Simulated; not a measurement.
# AgSnLi2, PBEsol: a self-consistent calculation at fixed positions

Program: an electronic-structure code (development build), plane waves with its own PAW datasets. The cell is a known structure type with other elements put in, then strained and with its atoms displaced. It was generated, and needn't be a real material.

## Input

Lengths are in Å, energies in eV and positions fractional. Keys for the starting density, mixing and convergence are left out.

```yaml
crystal:
  lattice:
    - [-0.081473, 3.214492, 3.173009]
    - [3.056135, 0.009802, 3.081734]
    - [3.176899, 3.243981, -0.110962]
  atoms:
    - { symbol: Ag, position: [0.740041, 0.759211, 0.750959] }
    - { symbol: Sn, position: [0.019368, 0.998439, 0.988914] }
    - { symbol: Li, position: [0.249139, 0.231738, 0.276516] }
    - { symbol: Li, position: [0.514769, 0.501495, 0.490642] }
kpoints:
  mp_grid: { grid: [5, 5, 5], shift: [0.0, 0.5, 0.5] }
magnetization:
  spin_polarized: false
scf:
  occupations: { method: fermi_dirac }
  lower_state_search: "off"
hamiltonian:
  pseudopotentials: { kind: paw }
  xc: pbesol
basis:
  ecutwfc: 420
```

## Result

- Free energy: -13879.4830 eV per cell, -3469.8708 eV per atom (its zero depends on the PAW datasets)
- Energy extrapolated to zero smearing: -13879.4611 eV per cell
- Valence electrons: 39
- k-points at the start of the run: 63
- Spin: not polarised

Electrons near each atom are the smooth valence density's integral over a sphere (radii in Å: Ag 1.40, Sn 1.40, Li 1.40). The spheres may overlap, only waves up to 11 Å⁻¹ are summed, and the values aren't ionic charges.

| Atom | Electrons |
|---|---|
| Ag 1 | 18.23 |
| Sn 2 | 12.41 |
| Li 3 | 2.85 |
| Li 4 | 2.79 |

Long-wave Fourier components of the smooth valence density, as the integral over the cell of the density times exp(-iG·r), in electrons:

| h k l | d, Å | Re | Im |
|---|---|---|---|
| 0 0 1 | 3.782 | 7.32 | 13.0 |
| 1 0 0 | 3.736 | 6.59 | 11.3 |
| 1 1 1 | 3.608 | 7.43 | -12.4 |
| 0 1 0 | 3.593 | 8.41 | 12.2 |
| 1 0 1 | 3.224 | -4.55 | -0.96 |
| 1 1 0 | 3.178 | -4.61 | -1.45 |
| 0 1 1 | 3.152 | -4.54 | 1.71 |
| 1 0 -1 | 2.313 | 19.1 | -0.46 |
| 0 1 -1 | 2.270 | 18.9 | -0.53 |
| 1 1 2 | 2.268 | 18.9 | -0.22 |
| 2 1 1 | 2.257 | 18.7 | -0.68 |
| 1 -1 0 | 2.240 | 18.6 | 0.06 |
| 1 2 1 | 2.170 | 18.0 | -0.71 |
| 1 0 2 | 1.959 | 4.44 | -6.59 |

This state isn't known to be the ground state.
